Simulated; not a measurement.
# Au3In3La3, PBE: a self-consistent calculation at fixed positions

Program: an electronic-structure code (development build), plane waves with its own PAW datasets. The cell matches entry 1510189 of the Crystallography Open Database, at 1.025 times its volume per atom.

## Input

Lengths are in Å, energies in eV and positions fractional. Keys for the starting density, mixing and convergence are left out.

```yaml
crystal:
  lattice:
    - [7.790898, 0.0, 0.0]
    - [-3.895449, 6.747117, 0.0]
    - [0.0, 0.0, 4.350683]
  atoms:
    - { symbol: Au, position: [0.0, 0.0, 0.5] }
    - { symbol: In, position: [0.245, 0.0, 0.0] }
    - { symbol: In, position: [0.755, 0.755, 0.0] }
    - { symbol: In, position: [0.0, 0.245, 0.0] }
    - { symbol: Au, position: [0.3333, 0.6667, 0.0] }
    - { symbol: Au, position: [0.6667, 0.3333, 0.0] }
    - { symbol: La, position: [0.585, 0.0, 0.5] }
    - { symbol: La, position: [0.415, 0.415, 0.5] }
    - { symbol: La, position: [0.0, 0.585, 0.5] }
kpoints:
  mp_grid: { grid: [3, 3, 4], shift: [0.0, 0.0, 0.0] }
magnetization:
  spin_polarized: false
scf:
  occupations: { method: fermi_dirac }
  lower_state_search: "off"
hamiltonian:
  pseudopotentials: { kind: paw }
  xc: pbe
basis:
  ecutwfc: 420
```

## Result

- Free energy: -74998.6976 eV per cell, -8333.1886 eV per atom (its zero depends on the PAW datasets)
- Energy extrapolated to zero smearing: -74998.5991 eV per cell
- Valence electrons: 129
- k-points at the start of the run: 12
- Spin: not polarised

Electrons near each atom are the smooth valence density's integral over a sphere (radii in Å: Au 1.40, In 1.40, La 1.40). The spheres may overlap, only waves up to 11 Å⁻¹ are summed, and the values aren't ionic charges.

| Atom | Electrons |
|---|---|
| Au 1 | 17.90 |
| In 2 | 11.51 |
| In 3 | 11.51 |
| In 4 | 11.51 |
| Au 5 | 17.89 |
| Au 6 | 17.89 |
| La 7 | 8.20 |
| La 8 | 8.19 |
| La 9 | 8.20 |

Long-wave Fourier components of the smooth valence density, as its integral over the cell times exp(-iG·r), in electrons:

| h k l | d, Å | Re | Im |
|---|---|---|---|
| 1 0 0 | 6.747 | 5.91 | 0.00 |
| 0 1 0 | 6.747 | 5.91 | 0.00 |
| 1 -1 0 | 6.747 | 5.88 | 0.00 |
| 0 0 1 | 4.351 | 24.9 | 0.00 |
| 1 1 0 | 3.895 | 26.6 | -6.90 |
| 1 -2 0 | 3.895 | 26.6 | -6.90 |
| 2 -1 0 | 3.895 | 26.6 | 6.90 |
| 0 1 1 | 3.656 | -14.1 | 0.00 |
| 0 1 -1 | 3.656 | -14.1 | 0.00 |
| 1 0 1 | 3.656 | -14.1 | 0.00 |
| 1 0 -1 | 3.656 | -14.1 | 0.00 |
| 1 -1 1 | 3.656 | -14.1 | 0.00 |
| 1 -1 -1 | 3.656 | -14.1 | 0.00 |
| 2 0 0 | 3.374 | 1.00 | 0.00 |

This state isn't known to be the ground state.
